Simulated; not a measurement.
# YC, HSE06: a self-consistent calculation at fixed positions

Program: an electronic-structure code (development build), plane waves with its own PAW datasets. The cell is a known structure type with other elements put in, then strained and with its atoms displaced. It was generated, and needn't be a real material.

## Input

Lengths are in Å, energies in eV and positions fractional. Keys for the starting density, mixing and convergence are left out.

```yaml
crystal:
  lattice:
    - [0.005083, 2.3674, 2.34282]
    - [2.397021, -0.016792, 2.364695]
    - [2.396747, 2.389001, -0.016518]
  atoms:
    - { symbol: "Y", position: [0.986976, 0.987378, 0.982627] }
    - { symbol: C, position: [0.509707, 0.528247, 0.485226] }
kpoints:
  mp_grid: { grid: [4, 4, 4], shift: [0, 0, 0] }
magnetization:
  spin_polarized: false
scf:
  occupations: { method: methfessel_paxton, width: 0.0685 }
hamiltonian:
  pseudopotentials: { kind: paw }
  xc: hse06
basis:
  ecutwfc: 420
```

## Result

The hybrid ran on the mesh above. Its free energy and density were then corrected to a 7×6×6 mesh, by adding the change that a PBE run showed between the two meshes.

- Free energy: -4101.1170 eV per cell, -2050.5585 eV per atom (its zero depends on the PAW datasets)
- Valence electrons: 15
- k-points at the start of the run: 36
- Spin: not polarised

Electrons near each atom are the smooth valence density's integral over a sphere (radii in Å: Y 1.40, C 1.06). The spheres may overlap, only waves up to 11 Å⁻¹ are summed, and the values aren't ionic charges.

| Atom | Electrons |
|---|---|
| Y 1 | 9.38 |
| C 2 | 3.78 |

Long-wave Fourier components of the smooth valence density, as its integral over the cell times exp(-iG·r), in electrons:

| h k l | d, Å | Re | Im |
|---|---|---|---|
| 0 1 0 | 2.764 | 2.64 | 0.79 |
| 0 0 1 | 2.764 | 2.61 | 0.31 |
| 1 1 1 | 2.738 | 2.44 | 1.61 |
| 1 0 0 | 2.730 | 2.56 | 0.53 |
| 0 1 1 | 2.394 | 5.63 | 0.56 |
| 1 0 1 | 2.386 | 5.60 | 0.78 |
| 1 1 0 | 2.362 | 5.49 | 0.14 |
| 0 1 -1 | 1.692 | 2.51 | -0.24 |
| 1 1 2 | 1.692 | 2.39 | 0.64 |
| 1 -1 0 | 1.688 | 2.53 | 0.09 |
| 1 2 1 | 1.683 | 2.38 | 0.39 |
| 1 0 -1 | 1.679 | 2.49 | -0.16 |
| 2 1 1 | 1.665 | 2.32 | 0.46 |
| 1 0 2 | 1.445 | 0.73 | 0.29 |

This state isn't known to be the ground state.
